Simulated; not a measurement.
# Ni4Yb2, r2SCAN: a self-consistent calculation at fixed positions

Program: an electronic-structure code (development build), plane waves with its own PAW datasets. The cell is a known structure type with other elements put in, at an estimated volume. It was generated, and needn't be a real material.

## Input

Lengths are in Å, energies in eV and positions fractional. Keys for the starting density, mixing and convergence are left out.

```yaml
crystal:
  lattice:
    - [0.0, 3.442249, 3.442249]
    - [3.442249, 0.0, 3.442249]
    - [3.442249, 3.442249, 0.0]
  atoms:
    - { symbol: Ni, position: [0.625, 0.625, 0.625] }
    - { symbol: Ni, position: [0.125, 0.625, 0.625] }
    - { symbol: Ni, position: [0.625, 0.625, 0.125] }
    - { symbol: Ni, position: [0.625, 0.125, 0.625] }
    - { symbol: Yb, position: [0.0, 0.0, 0.0] }
    - { symbol: Yb, position: [0.25, 0.25, 0.25] }
kpoints:
  mp_grid: { grid: [5, 5, 5], shift: [0.0, 0.0, 0.0] }
magnetization:
  spin_polarized: false
scf:
  occupations: { method: fermi_dirac }
  lower_state_search: standard
hamiltonian:
  pseudopotentials: { kind: paw }
  xc: r2scan
basis:
  ecutwfc: 500
```

## Result

- Free energy: -50994.7145 eV per cell, -8499.1191 eV per atom (its zero depends on the PAW datasets)
- Energy extrapolated to zero smearing: -50994.5299 eV per cell
- Valence electrons: 120
- k-points at the start of the run: 10
- Spin: not polarised

Electrons near each atom are the smooth valence density's integral over a sphere (radii in Å: Ni 1.38, Yb 1.40). The spheres may overlap, only waves up to 11 Å⁻¹ are summed, and the values aren't ionic charges.

| Atom | Electrons |
|---|---|
| Ni 1 | 18.10 |
| Ni 2 | 18.10 |
| Ni 3 | 18.10 |
| Ni 4 | 18.10 |
| Yb 5 | 22.30 |
| Yb 6 | 22.30 |

Long-wave Fourier components of the smooth valence density, as its integral over the cell times exp(-iG·r), in electrons:

| h k l | d, Å | Re | Im |
|---|---|---|---|
| 0 0 1 | 3.975 | -2.65 | 2.65 |
| 0 1 0 | 3.975 | -2.65 | 2.65 |
| 1 0 0 | 3.975 | -2.65 | 2.65 |
| 1 1 1 | 3.975 | -2.65 | -2.65 |
| 0 1 -1 | 2.434 | 28.4 | 0.00 |
| 1 0 -1 | 2.434 | 28.4 | 0.00 |
| 1 1 2 | 2.434 | 28.4 | 0.00 |
| 1 2 1 | 2.434 | 28.4 | 0.00 |
| 1 -1 0 | 2.434 | 28.4 | 0.00 |
| 2 1 1 | 2.434 | 28.4 | 0.00 |
| 0 1 2 | 2.076 | 27.6 | 27.6 |
| 0 2 1 | 2.076 | 27.6 | 27.6 |
| 1 0 2 | 2.076 | 27.6 | 27.6 |
| 1 1 -1 | 2.076 | 27.6 | -27.6 |

This state isn't known to be the ground state.
